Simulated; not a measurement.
# Sb2YDyO4, PBE: a self-consistent calculation at fixed positions

Program: an electronic-structure code (development build), plane waves with its own PAW datasets. The cell is a known structure type with other elements put in, then strained and with its atoms displaced. It was generated, and needn't be a real material.

## Input

Lengths are in Å, energies in eV and positions fractional. Keys for the starting density, mixing and convergence are left out.

```yaml
crystal:
  lattice:
    - [3.746494, 0.019859, -0.002191]
    - [0.019859, 3.710371, 0.010685]
    - [-0.005365, 0.026158, 9.378593]
  atoms:
    - { symbol: Sb, position: [0.488675, 0.50432, 0.728991] }
    - { symbol: Sb, position: [0.471162, 0.490857, 0.243183] }
    - { symbol: "Y", position: [0.989362, 0.012017, 0.513288] }
    - { symbol: Dy, position: [0.984282, 0.018682, 0.986523] }
    - { symbol: O, position: [0.5045, 0.011838, 0.861244] }
    - { symbol: O, position: [0.976599, 0.517016, 0.860826] }
    - { symbol: O, position: [0.515017, 0.985142, 0.130078] }
    - { symbol: O, position: [0.04072, 0.508255, 0.151719] }
kpoints:
  mp_grid: { grid: [5, 5, 2], shift: [0.0, 0.0, 0.0] }
magnetization:
  spin_polarized: false
scf:
  occupations: { method: fermi_dirac }
  lower_state_search: "off"
hamiltonian:
  pseudopotentials: { kind: paw }
  xc: pbe
basis:
  ecutwfc: 420
```

## Result

- Free energy: -29689.9608 eV per cell, -3711.2451 eV per atom (its zero depends on the PAW datasets)
- Energy extrapolated to zero smearing: -29689.5812 eV per cell
- Valence electrons: 85
- k-points at the start of the run: 26
- Spin: not polarised

Electrons near each atom are the smooth valence density's integral over a sphere (radii in Å: Sb 1.40, Y 1.40, Dy 1.40, O 0.95). The spheres may overlap, only waves up to 11 Å⁻¹ are summed, and the values aren't ionic charges.

| Atom | Electrons |
|---|---|
| Sb 1 | 13.06 |
| Sb 2 | 13.50 |
| Y 3 | 8.82 |
| Dy 4 | 18.27 |
| O 5 | 5.72 |
| O 6 | 5.72 |
| O 7 | 5.73 |
| O 8 | 5.82 |

Long-wave Fourier components of the smooth valence density, as its integral over the cell times exp(-iG·r), in electrons:

| h k l | d, Å | Re | Im |
|---|---|---|---|
| 0 0 1 | 9.379 | 22.4 | 2.29 |
| 0 0 2 | 4.689 | -3.22 | -2.51 |
| 1 0 0 | 3.746 | 0.34 | -0.64 |
| 0 1 0 | 3.710 | 0.37 | -1.60 |
| 1 0 -1 | 3.481 | 10.8 | -0.16 |
| 1 0 1 | 3.478 | 5.75 | 2.45 |
| 0 1 1 | 3.457 | 9.13 | 1.48 |
| 0 1 -1 | 3.443 | 9.58 | -2.82 |
| 0 0 3 | 3.126 | -6.12 | 5.82 |
| 1 0 -2 | 2.929 | 34.7 | -0.61 |
| 1 0 2 | 2.925 | 31.0 | 8.29 |
| 0 1 2 | 2.918 | 35.9 | 2.33 |
| 0 1 -2 | 2.902 | 34.4 | -5.64 |
| 1 1 0 | 2.650 | 15.1 | 3.48 |

This state isn't known to be the ground state.
